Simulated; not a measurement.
# Si4O8, revPBE: a self-consistent calculation at fixed positions

Program: an electronic-structure code (development build), plane waves with its own PAW datasets. The cell matches entry 9001578 of the Crystallography Open Database, at 0.963 times its volume per atom.

## Input

Lengths are in Å, energies in eV and positions fractional. Keys for the starting density, mixing and convergence are left out.

```yaml
crystal:
  lattice:
    - [4.90991796, 0.0, 0.0]
    - [0.0, 4.90991796, 0.0]
    - [0.0, 0.0, 6.83627835]
  atoms:
    - { symbol: Si, position: [0.30028, 0.30028, 0.0] }
    - { symbol: Si, position: [0.19972, 0.80028, 0.25] }
    - { symbol: Si, position: [0.69972, 0.69972, 0.5] }
    - { symbol: Si, position: [0.80028, 0.19972, 0.75] }
    - { symbol: O, position: [0.2392, 0.1044, 0.1787] }
    - { symbol: O, position: [0.3956, 0.7392, 0.4287] }
    - { symbol: O, position: [0.7608, 0.8956, 0.6787] }
    - { symbol: O, position: [0.6044, 0.2608, 0.9287] }
    - { symbol: O, position: [0.7392, 0.3956, 0.5713] }
    - { symbol: O, position: [0.8956, 0.7608, 0.3213] }
    - { symbol: O, position: [0.2608, 0.6044, 0.0713] }
    - { symbol: O, position: [0.1044, 0.2392, 0.8213] }
kpoints:
  mp_grid: { grid: [4, 4, 3], shift: [0.5, 0.5, 0.5] }
magnetization:
  spin_polarized: false
scf:
  occupations: { method: fermi_dirac }
  lower_state_search: "off"
hamiltonian:
  pseudopotentials: { kind: paw }
  xc: revpbe
basis:
  ecutwfc: 420
```

## Result

- Free energy: -7114.7042 eV per cell, -592.8920 eV per atom (its zero depends on the PAW datasets)
- Energy extrapolated to zero smearing: -7114.7042 eV per cell
- Valence electrons: 64
- k-points at the start of the run: 6
- Spin: not polarised

Electrons near each atom are the smooth valence density's integral over a sphere (radii in Å: Si 1.40, O 0.95). The spheres may overlap, only waves up to 11 Å⁻¹ are summed, and the values aren't ionic charges.

| Atom | Electrons |
|---|---|
| Si 1 | 8.00 |
| Si 2 | 8.00 |
| Si 3 | 8.00 |
| Si 4 | 8.00 |
| O 5 | 6.06 |
| O 6 | 6.06 |
| O 7 | 6.06 |
| O 8 | 6.06 |
| O 9 | 6.06 |
| O 10 | 6.06 |
| O 11 | 6.06 |
| O 12 | 6.06 |

Long-wave Fourier components of the smooth valence density, as its integral over the cell times exp(-iG·r), in electrons:

| h k l | d, Å | Re | Im |
|---|---|---|---|
| 0 1 1 | 3.988 | 14.0 | -14.0 |
| 0 1 -1 | 3.988 | -14.0 | -14.0 |
| 1 0 1 | 3.988 | -14.0 | -14.0 |
| 1 0 -1 | 3.988 | 14.0 | -14.0 |
| 1 1 0 | 3.472 | 2.56 | 0.00 |
| 1 -1 0 | 3.472 | 2.56 | 0.00 |
| 1 1 1 | 3.095 | 0.00 | 6.94 |
| 1 1 -1 | 3.095 | 0.00 | 6.94 |
| 1 -1 1 | 3.095 | -6.94 | 0.00 |
| 1 -1 -1 | 3.095 | 6.94 | 0.00 |
| 0 1 2 | 2.805 | -10.3 | 0.00 |
| 0 1 -2 | 2.805 | -10.3 | 0.00 |
| 1 0 2 | 2.805 | -10.3 | 0.00 |
| 1 0 -2 | 2.805 | -10.3 | 0.00 |

This state isn't known to be the ground state.
